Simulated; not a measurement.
# Ti8O16, PBE +U: a self-consistent calculation at fixed positions

Program: an electronic-structure code (development build), plane waves with its own PAW datasets. The cell is a crystal's, with a point defect. It was generated, and needn't be a real material.

## Input

Lengths are in Å, energies in eV and positions fractional. Keys for the starting density, mixing and convergence are left out.

```yaml
crystal:
  lattice:
    - [4.63844107, 4.63844107, 0.0]
    - [-4.63844107, 4.63844107, 0.0]
    - [0.0, 0.0, 5.98358899]
  atoms:
    - { symbol: Ti, position: [0.0, 0.0, 0.0], spin: 1.0 }
    - { symbol: Ti, position: [0.0, 0.0, 0.5] }
    - { symbol: Ti, position: [0.5, 0.5, 0.0] }
    - { symbol: Ti, position: [0.5, 0.5, 0.5] }
    - { symbol: Ti, position: [0.5, 0.0, 0.25] }
    - { symbol: Ti, position: [0.5, 0.0, 0.75] }
    - { symbol: Ti, position: [0.0, 0.5, 0.25] }
    - { symbol: Ti, position: [0.0, 0.5, 0.75] }
    - { symbol: O, position: [0.316252735, 0.0, 0.0] }
    - { symbol: O, position: [0.304, 0.0, 0.5] }
    - { symbol: O, position: [0.804, 0.5, 0.0] }
    - { symbol: O, position: [0.804, 0.5, 0.5] }
    - { symbol: O, position: [0.683747265, 0.0, 0.0] }
    - { symbol: O, position: [0.696, 0.0, 0.5] }
    - { symbol: O, position: [0.196, 0.5, 0.0] }
    - { symbol: O, position: [0.196, 0.5, 0.5] }
    - { symbol: O, position: [0.5, 0.696, 0.25] }
    - { symbol: O, position: [0.5, 0.696, 0.75] }
    - { symbol: O, position: [0.0, 0.203986546, 0.26018692] }
    - { symbol: O, position: [0.0, 0.203986546, 0.73981308] }
    - { symbol: O, position: [0.5, 0.304, 0.25] }
    - { symbol: O, position: [0.5, 0.304, 0.75] }
    - { symbol: O, position: [0.0, 0.796013454, 0.26018692] }
    - { symbol: O, position: [0.0, 0.796013454, 0.73981308] }
kpoints:
  mp_grid: { grid: [3, 3, 3], shift: [0.5, 0.5, 0.5] }
magnetization:
  spin_polarized: true
scf:
  occupations: { method: fermi_dirac }
hamiltonian:
  pseudopotentials: { kind: paw }
  xc: pbe
  hubbard:
    projectors: all-electron-ortho-atomic
    sites: [{ species: Ti, l: d, u_eff: 4.99 }]
basis:
  ecutwfc: 420
total_charge: -1
```

## Result

- Free energy: -29065.8146 eV per cell, -1211.0756 eV per atom (its zero depends on the PAW datasets)
- Energy extrapolated to zero smearing: -29065.8144 eV per cell
- Valence electrons: 193
- k-points at the start of the run: 8
- Spin: collinear
- Total spin moment of the cell: about 1.1 μB

Electrons near each atom are the smooth valence density's integral over a sphere (radii in Å: Ti 1.40, O 0.95). The spheres may overlap, only waves up to 11 Å⁻¹ are summed, and the values aren't ionic charges. The spin moments are the program's own, from other spheres that don't overlap.

| Atom | Electrons | Spin moment, μB |
|---|---|---|
| Ti 1 | 11.32 | 0.72 |
| Ti 2 | 11.76 | 0.01 |
| Ti 3 | 11.69 | 0.00 |
| Ti 4 | 11.70 | 0.00 |
| Ti 5 | 11.85 | 0.00 |
| Ti 6 | 11.85 | 0.00 |
| Ti 7 | 11.84 | 0.01 |
| Ti 8 | 11.84 | 0.01 |
| O 9 | 5.83 | -0.01 |
| O 10 | 5.81 | 0.00 |
| O 11 | 5.81 | 0.00 |
| O 12 | 5.81 | 0.00 |
| O 13 | 5.83 | -0.01 |
| O 14 | 5.81 | 0.00 |
| O 15 | 5.81 | 0.00 |
| O 16 | 5.81 | 0.00 |
| O 17 | 5.80 | 0.00 |
| O 18 | 5.80 | 0.00 |
| O 19 | 5.81 | 0.00 |
| O 20 | 5.81 | 0.00 |
| O 21 | 5.80 | 0.00 |
| O 22 | 5.80 | 0.00 |
| O 23 | 5.81 | 0.00 |
| O 24 | 5.81 | 0.00 |

Long-wave Fourier components of the smooth valence density, as its integral over the cell times exp(-iG·r), in electrons:

| h k l | d, Å | Re | Im |
|---|---|---|---|
| 0 1 0 | 6.560 | -1.01 | 0.00 |
| 1 0 0 | 6.560 | -0.61 | 0.00 |
| 0 0 1 | 5.984 | -1.41 | 0.00 |
| 1 1 0 | 4.638 | -1.72 | 0.00 |
| 1 -1 0 | 4.638 | -1.72 | 0.00 |
| 0 1 1 | 4.421 | -0.29 | 0.00 |
| 0 1 -1 | 4.421 | -0.29 | 0.00 |
| 1 0 1 | 4.421 | -2.06 | 0.00 |
| 1 0 -1 | 4.421 | -2.06 | 0.00 |
| 1 1 1 | 3.666 | -0.99 | 0.00 |
| 1 1 -1 | 3.666 | -0.99 | 0.00 |
| 1 -1 1 | 3.666 | -0.99 | 0.00 |
| 1 -1 -1 | 3.666 | -0.99 | 0.00 |
| 0 2 0 | 3.280 | 67.3 | 0.00 |

This state isn't known to be the ground state.
